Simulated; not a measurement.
# Fe4O4Cl4, PBE +U: a self-consistent calculation at fixed positions

Program: an electronic-structure code (development build), plane waves with its own PAW datasets. The cell matches entry 1010309 of the Crystallography Open Database, at 1.028 times its volume per atom.

## Input

Lengths are in Å, energies in eV and positions fractional. Keys for the starting density, mixing and convergence are left out.

```yaml
crystal:
  lattice:
    - [3.7852097, 0.0, 3.33098453]
    - [0.0, 8.02464456, 0.0]
    - [3.7852097, 0.0, -3.33098453]
  atoms:
    - { symbol: Fe, position: [0.25, 0.097, 0.75], spin: 4.0 }
    - { symbol: Fe, position: [0.75, 0.097, 0.25], spin: -4.0 }
    - { symbol: Fe, position: [0.25, 0.903, 0.25], spin: 4.0 }
    - { symbol: Fe, position: [0.75, 0.903, 0.75], spin: -4.0 }
    - { symbol: O, position: [0.0, 0.917, 0.0], spin: 0.0 }
    - { symbol: O, position: [0.5, 0.917, 0.5], spin: 0.0 }
    - { symbol: O, position: [0.0, 0.083, 0.5], spin: 0.0 }
    - { symbol: O, position: [0.5, 0.083, 0.0], spin: 0.0 }
    - { symbol: Cl, position: [0.0, 0.305, 0.0], spin: 0.0 }
    - { symbol: Cl, position: [0.5, 0.305, 0.5], spin: 0.0 }
    - { symbol: Cl, position: [0.0, 0.695, 0.5], spin: 0.0 }
    - { symbol: Cl, position: [0.5, 0.695, 0.0], spin: 0.0 }
kpoints:
  mp_grid: { grid: [4, 3, 4], shift: [0.5, 0.0, 0.5] }
magnetization:
  spin_polarized: true
scf:
  occupations: { method: gaussian, width: 0.1737 }
hamiltonian:
  pseudopotentials: { kind: paw }
  xc: pbe
  hubbard:
    projectors: all-electron-ortho-atomic
    sites: [{ species: Fe, l: d, u: 4.09, j: 0.89 }]
basis:
  ecutwfc: 420
```

## Result

- Free energy: -24505.3842 eV per cell, -2042.1153 eV per atom (its zero depends on the PAW datasets)
- Energy extrapolated to zero smearing: -24505.3842 eV per cell
- Valence electrons: 116
- k-points at the start of the run: 16
- Spin: collinear
- Total spin moment of the cell: about 0.0 μB

Electrons near each atom are the smooth valence density's integral over a sphere (radii in Å: Fe 1.40, O 0.95, Cl 1.28). The spheres may overlap, only waves up to 11 Å⁻¹ are summed, and the values aren't ionic charges. The spin moments are the program's own, from other spheres that don't overlap.

| Atom | Electrons | Spin moment, μB |
|---|---|---|
| Fe 1 | 15.77 | 3.65 |
| Fe 2 | 15.77 | -3.65 |
| Fe 3 | 15.77 | 3.65 |
| Fe 4 | 15.77 | -3.65 |
| O 5 | 5.73 | 0.00 |
| O 6 | 5.73 | 0.00 |
| O 7 | 5.73 | 0.00 |
| O 8 | 5.73 | 0.00 |
| Cl 9 | 6.24 | 0.00 |
| Cl 10 | 6.24 | 0.00 |
| Cl 11 | 6.24 | 0.00 |
| Cl 12 | 6.24 | 0.00 |

Long-wave Fourier components of the smooth valence density, as its integral over the cell times exp(-iG·r), in electrons:

| h k l | d, Å | Re | Im |
|---|---|---|---|
| 0 1 0 | 8.025 | 60.4 | 0.00 |
| 0 2 0 | 4.012 | 13.0 | 0.00 |
| 1 1 1 | 3.424 | 0.00 | -33.0 |
| 1 -1 1 | 3.424 | 0.00 | 33.0 |
| 1 1 -1 | 3.076 | 0.00 | 21.2 |
| 1 -1 -1 | 3.076 | 0.00 | -21.2 |
| 1 2 1 | 2.753 | 0.00 | -17.9 |
| 1 -2 1 | 2.753 | 0.00 | 17.9 |
| 0 3 0 | 2.675 | -0.64 | 0.00 |
| 1 2 -1 | 2.563 | 0.00 | 58.7 |
| 1 -2 -1 | 2.563 | 0.00 | -58.7 |
| 2 0 0 | 2.501 | -14.1 | 0.00 |
| 0 0 2 | 2.501 | -14.1 | 0.00 |
| 2 1 0 | 2.387 | -21.8 | 0.00 |

This state isn't known to be the ground state.
